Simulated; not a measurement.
# P4C2Si2, a composed functional: a self-consistent calculation at fixed positions

Program: an electronic-structure code (development build), plane waves with its own PAW datasets. The cell is a known structure type with other elements put in, at an estimated volume, with no exact symmetry. It was generated, and needn't be a real material.

## Input

Lengths are in Å, energies in eV and positions fractional. Keys for the starting density, mixing and convergence are left out.

```yaml
crystal:
  lattice:
    - [0.06694194, 5.51689025, -0.0494028]
    - [5.50074997, 0.06694194, -0.00802568]
    - [2.79092622, 2.83550314, -4.91607346]
  atoms:
    - { symbol: P, position: [0.436894, 0.42036, 0.659666] }
    - { symbol: P, position: [0.642026, 0.083402, 0.243165] }
    - { symbol: P, position: [0.870264, 0.907794, 0.737044] }
    - { symbol: P, position: [0.178981, 0.598555, 0.25689] }
    - { symbol: C, position: [0.535416, 0.526689, 0.963646] }
    - { symbol: C, position: [0.264937, 0.749948, 0.488563] }
    - { symbol: Si, position: [0.989388, 0.991836, 0.99098] }
    - { symbol: Si, position: [0.788177, 0.234762, 0.509304] }
kpoints:
  mp_grid: { grid: [4, 4, 4], shift: [0.0, 0.5, 0.0] }
magnetization:
  spin_polarized: false
scf:
  occupations: { method: cold, width: 0.1126 }
  lower_state_search: "off"
hamiltonian:
  pseudopotentials: { kind: paw }
  xc: { exchange: { b88: 0.78, pbe: 0.22 }, correlation: pbe }
basis:
  ecutwfc: 420
```

## Result

- Free energy: -4801.6774 eV per cell, -600.2097 eV per atom (its zero depends on the PAW datasets)
- Energy extrapolated to zero smearing: -4801.6781 eV per cell
- Valence electrons: 36
- k-points at the start of the run: 32
- Spin: not polarised

Electrons near each atom are the smooth valence density's integral over a sphere (radii in Å: P 1.39, C 1.06, Si 1.40). The spheres may overlap, only waves up to 11 Å⁻¹ are summed, and the values aren't ionic charges.

| Atom | Electrons |
|---|---|
| P 1 | 4.45 |
| P 2 | 4.53 |
| P 3 | 4.90 |
| P 4 | 4.41 |
| C 5 | 3.22 |
| C 6 | 3.35 |
| Si 7 | 3.53 |
| Si 8 | 3.94 |

Long-wave Fourier components of the smooth valence density, as its integral over the cell times exp(-iG·r), in electrons:

| h k l | d, Å | Re | Im |
|---|---|---|---|
| 0 0 1 | 4.887 | -2.15 | 0.31 |
| 1 0 1 | 4.840 | -1.94 | 2.26 |
| 0 1 1 | 4.798 | 0.67 | -0.08 |
| 0 1 0 | 4.788 | -0.44 | 1.88 |
| 1 0 0 | 4.767 | -1.89 | 0.81 |
| 1 1 1 | 3.942 | -0.16 | 0.86 |
| 1 -1 0 | 3.848 | 0.54 | 3.29 |
| 1 1 2 | 3.090 | 7.56 | -6.88 |
| 1 1 0 | 3.047 | 8.07 | 5.70 |
| 1 -1 1 | 3.039 | 6.60 | 6.44 |
| 1 -1 -1 | 3.008 | 4.14 | -7.52 |
| 1 0 2 | 2.827 | -1.03 | -1.10 |
| 0 1 2 | 2.806 | -2.88 | 0.79 |
| 0 1 -1 | 2.800 | -0.62 | -0.30 |

This state isn't known to be the ground state.
